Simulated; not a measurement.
# ONa5SNi, r2SCAN: a self-consistent calculation at fixed positions

Program: an electronic-structure code (development build), plane waves with its own PAW datasets. The cell is a crystal's, with a point defect. It was generated, and needn't be a real material.

## Input

Lengths are in Å, energies in eV and positions fractional. Keys for the starting density, mixing and convergence are left out.

```yaml
crystal:
  lattice:
    - [4.449735, 0.034129, 0.021259]
    - [0.034129, 4.451238, 0.01286]
    - [0.037774, 0.022851, 7.987906]
  atoms:
    - { symbol: O, position: [0.998759, 0.974653, 0.220458] }
    - { symbol: Na, position: [0.986625, 0.546226, 0.242221] }
    - { symbol: Na, position: [0.525372, 0.986157, 0.255083] }
    - { symbol: Na, position: [0.007046, 0.495263, 0.733447] }
    - { symbol: Na, position: [0.479072, 0.992578, 0.731196] }
    - { symbol: S, position: [0.473967, 0.492883, 0.520113] }
    - { symbol: Na, position: [0.030396, 0.013496, 0.508557] }
    - { symbol: Ni, position: [0.964127, 0.012453, 0.009957] }
kpoints:
  mp_grid: { grid: [4, 4, 3], shift: [0.5, 0.5, 0.0] }
magnetization:
  spin_polarized: false
scf:
  occupations: { method: fermi_dirac }
  lower_state_search: "off"
hamiltonian:
  pseudopotentials: { kind: paw }
  xc: r2scan
basis:
  ecutwfc: 500
```

## Result

- Free energy: -14764.7381 eV per cell, -1845.5923 eV per atom (its zero depends on the PAW datasets)
- Energy extrapolated to zero smearing: -14764.6462 eV per cell
- Valence electrons: 75
- k-points at the start of the run: 24
- Spin: not polarised

Electrons near each atom are the smooth valence density's integral over a sphere (radii in Å: O 0.95, Na 1.40, S 1.32, Ni 1.38). The spheres may overlap, only waves up to 11 Å⁻¹ are summed, and the values aren't ionic charges.

| Atom | Electrons |
|---|---|
| O 1 | 5.80 |
| Na 2 | 8.67 |
| Na 3 | 8.47 |
| Na 4 | 8.36 |
| Na 5 | 8.36 |
| S 6 | 5.32 |
| Na 7 | 8.35 |
| Ni 8 | 17.94 |

Long-wave Fourier components of the smooth valence density, as its integral over the cell times exp(-iG·r), in electrons:

| h k l | d, Å | Re | Im |
|---|---|---|---|
| 0 0 1 | 7.987 | 2.83 | -5.74 |
| 0 1 0 | 4.451 | 24.6 | 1.76 |
| 1 0 0 | 4.449 | 24.1 | 1.92 |
| 0 0 2 | 3.994 | -7.63 | -8.84 |
| 1 0 1 | 3.903 | 16.5 | -0.55 |
| 0 1 1 | 3.897 | 15.4 | -6.55 |
| 0 1 -1 | 3.879 | 8.53 | 6.20 |
| 1 0 -1 | 3.871 | 9.56 | 11.7 |
| 1 1 0 | 3.171 | 0.94 | 2.40 |
| 1 -1 0 | 3.123 | 1.08 | 2.13 |
| 1 0 2 | 2.986 | 12.4 | -3.29 |
| 0 1 2 | 2.981 | 13.1 | -7.38 |
| 0 1 -2 | 2.964 | 12.7 | -2.60 |
| 1 0 -2 | 2.958 | 12.7 | 4.94 |

This state isn't known to be the ground state.
